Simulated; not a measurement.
# CH2F, a composed functional: a self-consistent calculation at fixed positions

Program: an electronic-structure code (development build), plane waves with its own PAW datasets. The system is an isolated atom, molecule or cluster in a periodic box.

## Input

Lengths are in Å, energies in eV and positions fractional. Keys for the starting density, mixing and convergence are left out.

```yaml
crystal:
  lattice:
    - [11.154162, 0.0, 0.0]
    - [0.0, 11.193031, 0.0]
    - [0.0, 0.0, 10.191939]
  atoms:
    - { symbol: C, position: [0.482362672, 0.526352143, 0.529866108], spin: 1.0 }
    - { symbol: H, position: [0.574079659, 0.563785365, 0.52781494] }
    - { symbol: F, position: [0.482715118, 0.417799416, 0.470133892] }
    - { symbol: H, position: [0.425920341, 0.582200584, 0.473996983] }
kpoints:
  mp_grid: { grid: [1, 1, 1], shift: [0.0, 0.0, 0.0] }
magnetization:
  spin_polarized: true
scf:
  occupations: { method: cold, width: 0.1637 }
hamiltonian:
  pseudopotentials: { kind: paw }
  xc: { exchange: r2scan, correlation: pbe }
basis:
  ecutwfc: 500
```

## Result

- Free energy: -1091.0920 eV per cell, -272.7730 eV per atom (its zero depends on the PAW datasets)
- Energy extrapolated to zero smearing: -1091.0920 eV per cell
- Valence electrons: 13
- k-points at the start of the run: 1
- Spin: collinear
- Total spin moment of the cell: about 1.0 μB

Electrons near each atom are the smooth valence density's integral over a sphere (radii in Å: C 1.06, H 0.66, F 0.96). The spheres may overlap, only waves up to 11 Å⁻¹ are summed, and the values aren't ionic charges. The spin moments are the program's own, from other spheres that don't overlap.

| Atom | Electrons | Spin moment, μB |
|---|---|---|
| C 1 | 4.54 | 0.17 |
| H 2 | 0.87 | 0.01 |
| F 3 | 6.86 | 0.09 |
| H 4 | 0.94 | 0.01 |

Long-wave Fourier components of the smooth valence density, as its integral over the cell times exp(-iG·r), in electrons:

| h k l | d, Å | Re | Im |
|---|---|---|---|
| 0 1 0 | 11.193 | -11.5 | -2.04 |
| 1 0 0 | 11.154 | -12.4 | -1.19 |
| 0 0 1 | 10.192 | -12.3 | -0.55 |
| 1 1 0 | 7.901 | 10.7 | 3.10 |
| 1 -1 0 | 7.901 | 11.2 | -1.04 |
| 0 1 1 | 7.536 | 10.1 | 2.36 |
| 0 1 -1 | 7.536 | 11.6 | 1.58 |
| 1 0 1 | 7.524 | 11.6 | 1.68 |
| 1 0 -1 | 7.524 | 11.9 | 0.57 |
| 1 1 1 | 6.244 | -9.22 | -3.35 |
| 1 1 -1 | 6.244 | -11.0 | -2.61 |
| 1 -1 1 | 6.244 | -11.2 | 0.59 |
| 1 -1 -1 | 6.244 | -10.0 | 1.45 |
| 0 2 0 | 5.596 | 7.53 | 3.22 |

This state isn't known to be the ground state.
